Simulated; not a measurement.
# Li6HBr3, a composed functional: a self-consistent calculation at fixed positions

Program: an electronic-structure code (development build), plane waves with its own PAW datasets. The cell is a known structure type with other elements put in, at an estimated volume. It was generated, and needn't be a real material.

## Input

Lengths are in Å, energies in eV and positions fractional. Keys for the starting density, mixing and convergence are left out.

```yaml
crystal:
  lattice:
    - [0.0, 4.383251, 4.383251]
    - [4.383251, 0.0, 4.383251]
    - [4.383251, 4.383251, 0.0]
  atoms:
    - { symbol: Li, position: [0.649, 0.351, 0.351] }
    - { symbol: Li, position: [0.351, 0.649, 0.351] }
    - { symbol: Li, position: [0.351, 0.649, 0.649] }
    - { symbol: Li, position: [0.649, 0.351, 0.649] }
    - { symbol: Li, position: [0.351, 0.351, 0.649] }
    - { symbol: Li, position: [0.649, 0.649, 0.351] }
    - { symbol: H, position: [0.5, 0.5, 0.5] }
    - { symbol: Br, position: [0.25, 0.25, 0.25] }
    - { symbol: Br, position: [0.75, 0.75, 0.75] }
    - { symbol: Br, position: [0.0, 0.0, 0.0] }
kpoints:
  mp_grid: { grid: [2, 2, 2], shift: [0, 0, 0] }
magnetization:
  spin_polarized: false
scf:
  occupations: { method: fermi_dirac }
hamiltonian:
  pseudopotentials: { kind: paw }
  xc:
    exchange: pbe
    correlation: pbe
    exx: [{ coeff: 0.367, omega: 0.853 }, { coeff: 0.117 }]
basis:
  ecutwfc: 420
```

## Result

The hybrid ran on the mesh above. Its free energy and density were then corrected to a 4×4×4 mesh, by adding the change that a PBE run showed between the two meshes.

- Free energy: -9594.2012 eV per cell, -959.4201 eV per atom (its zero depends on the PAW datasets)
- Valence electrons: 40
- k-points at the start of the run: 3
- Spin: not polarised

Electrons near each atom are the smooth valence density's integral over a sphere (radii in Å: Li 1.40, H 0.66, Br 1.40). The spheres may overlap, only waves up to 11 Å⁻¹ are summed, and the values aren't ionic charges.

| Atom | Electrons |
|---|---|
| Li 1 | 3.61 |
| Li 2 | 3.61 |
| Li 3 | 3.61 |
| Li 4 | 3.61 |
| Li 5 | 3.61 |
| Li 6 | 3.61 |
| H 7 | 1.10 |
| Br 8 | 5.97 |
| Br 9 | 5.97 |
| Br 10 | 6.07 |

Long-wave Fourier components of the smooth valence density, as its integral over the cell times exp(-iG·r), in electrons:

| h k l | d, Å | Re | Im |
|---|---|---|---|
| 0 0 1 | 5.061 | -4.05 | 0.00 |
| 0 1 0 | 5.061 | -4.05 | 0.00 |
| 1 0 0 | 5.061 | -4.05 | 0.00 |
| 1 1 1 | 5.061 | -4.05 | 0.00 |
| 0 1 1 | 4.383 | 3.96 | 0.00 |
| 1 0 1 | 4.383 | 3.96 | 0.00 |
| 1 1 0 | 4.383 | 3.96 | 0.00 |
| 0 1 -1 | 3.099 | 11.6 | 0.00 |
| 1 0 -1 | 3.099 | 11.6 | 0.00 |
| 1 1 2 | 3.099 | 11.6 | 0.00 |
| 1 2 1 | 3.099 | 11.6 | 0.00 |
| 1 -1 0 | 3.099 | 11.6 | 0.00 |
| 2 1 1 | 3.099 | 11.6 | 0.00 |
| 0 1 2 | 2.643 | 0.38 | 0.00 |

This state isn't known to be the ground state.
